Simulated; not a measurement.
# Sm3Ir2In2, a composed functional: a self-consistent calculation at fixed positions

Program: an electronic-structure code (development build), plane waves with its own PAW datasets. The cell is a crystal's, with a point defect. It was generated, and needn't be a real material.

## Input

Lengths are in Å, energies in eV and positions fractional. Keys for the starting density, mixing and convergence are left out.

```yaml
crystal:
  lattice:
    - [-3.726233, 0.068852, 3.564358]
    - [3.842393, 0.013689, 3.680517]
    - [-0.055163, 7.643929, 0.08254]
  atoms:
    - { symbol: Sm, position: [0.011243, 0.504716, 0.754135] }
    - { symbol: Sm, position: [0.491038, 0.98182, 0.245047] }
    - { symbol: Sm, position: [0.478666, 0.000343, 0.75571] }
    - { symbol: Ir, position: [0.035166, 0.995814, 0.504073] }
    - { symbol: Ir, position: [0.490654, 0.506241, 0.997127] }
    - { symbol: In, position: [0.988108, 0.980376, 0.998369] }
    - { symbol: In, position: [0.512676, 0.516064, 0.500873] }
kpoints:
  mp_grid: { grid: [4, 4, 3], shift: [0.5, 0.5, 0.0] }
magnetization:
  spin_polarized: false
scf:
  occupations: { method: fermi_dirac }
  lower_state_search: "off"
hamiltonian:
  pseudopotentials: { kind: paw }
  xc: { exchange: b88, correlation: lda }
basis:
  ecutwfc: 420
```

## Result

- Free energy: -60495.7194 eV per cell, -8642.2456 eV per atom (its zero depends on the PAW datasets)
- Energy extrapolated to zero smearing: -60495.0797 eV per cell
- Valence electrons: 108
- k-points at the start of the run: 24
- Spin: not polarised

Electrons near each atom are the smooth valence density's integral over a sphere (radii in Å: Sm 1.40, Ir 1.40, In 1.40). The spheres may overlap, only waves up to 11 Å⁻¹ are summed, and the values aren't ionic charges.

| Atom | Electrons |
|---|---|
| Sm 1 | 13.73 |
| Sm 2 | 13.70 |
| Sm 3 | 13.76 |
| Ir 4 | 15.72 |
| Ir 5 | 15.72 |
| In 6 | 11.52 |
| In 7 | 11.47 |

Long-wave Fourier components of the smooth valence density, as its integral over the cell times exp(-iG·r), in electrons:

| h k l | d, Å | Re | Im |
|---|---|---|---|
| 0 0 1 | 7.642 | 1.34 | 15.1 |
| 0 1 0 | 5.316 | 12.5 | 5.15 |
| 1 0 0 | 5.150 | -12.7 | -5.64 |
| 0 1 1 | 4.376 | -5.48 | -10.8 |
| 0 1 -1 | 4.351 | -7.35 | 11.6 |
| 1 0 1 | 4.324 | -5.14 | 13.6 |
| 1 0 -1 | 4.220 | -8.62 | -9.42 |
| 0 0 2 | 3.821 | 10.8 | 0.57 |
| 1 -1 0 | 3.783 | 10.4 | -2.45 |
| 1 1 0 | 3.620 | 10.2 | -4.03 |
| 1 -1 1 | 3.410 | 0.95 | -5.63 |
| 1 -1 -1 | 3.370 | -2.17 | 12.1 |
| 1 1 1 | 3.301 | -1.96 | -3.38 |
| 1 1 -1 | 3.244 | 0.58 | 13.9 |

A later search on this cell and these settings reached a state 3.2 meV per atom lower, so the state above isn't the ground state.
